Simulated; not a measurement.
# Ag4O2, a composed functional: a self-consistent calculation at fixed positions

Program: an electronic-structure code (development build), plane waves with its own PAW datasets. The cell matches entry 1010486 of the Crystallography Open Database, at 0.963 times its volume per atom.

## Input

Lengths are in Å, energies in eV and positions fractional. Keys for the starting density, mixing and convergence are left out.

```yaml
crystal:
  lattice:
    - [4.65891865, 0.0, 0.0]
    - [0.0, 4.65891865, 0.0]
    - [0.0, 0.0, 4.65891865]
  atoms:
    - { symbol: Ag, position: [0.25, 0.25, 0.25] }
    - { symbol: Ag, position: [0.25, 0.75, 0.75] }
    - { symbol: Ag, position: [0.75, 0.75, 0.25] }
    - { symbol: Ag, position: [0.75, 0.25, 0.75] }
    - { symbol: O, position: [0.0, 0.0, 0.0] }
    - { symbol: O, position: [0.5, 0.5, 0.5] }
kpoints:
  mp_grid: { grid: [4, 4, 4], shift: [0.0, 0.0, 0.0] }
magnetization:
  spin_polarized: false
scf:
  occupations: { method: fermi_dirac }
  lower_state_search: "off"
hamiltonian:
  pseudopotentials: { kind: paw }
  xc: { exchange: r2scan, correlation: pbe }
basis:
  ecutwfc: 500
```

## Result

- Free energy: -31546.9934 eV per cell, -5257.8322 eV per atom (its zero depends on the PAW datasets)
- Energy extrapolated to zero smearing: -31546.9903 eV per cell
- Valence electrons: 88
- k-points at the start of the run: 10
- Spin: not polarised

Electrons near each atom are the smooth valence density's integral over a sphere (radii in Å: Ag 1.40, O 0.95). The spheres may overlap, only waves up to 11 Å⁻¹ are summed, and the values aren't ionic charges.

| Atom | Electrons |
|---|---|
| Ag 1 | 18.22 |
| Ag 2 | 18.22 |
| Ag 3 | 18.22 |
| Ag 4 | 18.22 |
| O 5 | 5.77 |
| O 6 | 5.77 |

Long-wave Fourier components of the smooth valence density, as its integral over the cell times exp(-iG·r), in electrons:

| h k l | d, Å | Re | Im |
|---|---|---|---|
| 0 1 1 | 3.294 | 9.33 | 0.00 |
| 0 1 -1 | 3.294 | 9.33 | 0.00 |
| 1 0 1 | 3.294 | 9.33 | 0.00 |
| 1 0 -1 | 3.294 | 9.33 | 0.00 |
| 1 1 0 | 3.294 | 9.33 | 0.00 |
| 1 -1 0 | 3.294 | 9.33 | 0.00 |
| 1 1 1 | 2.690 | 0.00 | 46.5 |
| 1 1 -1 | 2.690 | 0.00 | -46.5 |
| 1 -1 1 | 2.690 | 0.00 | -46.5 |
| 1 -1 -1 | 2.690 | 0.00 | 46.5 |
| 0 0 2 | 2.329 | -33.3 | 0.00 |
| 0 2 0 | 2.329 | -33.3 | 0.00 |
| 2 0 0 | 2.329 | -33.3 | 0.00 |
| 1 1 2 | 1.902 | 5.67 | 0.00 |

This state isn't known to be the ground state.
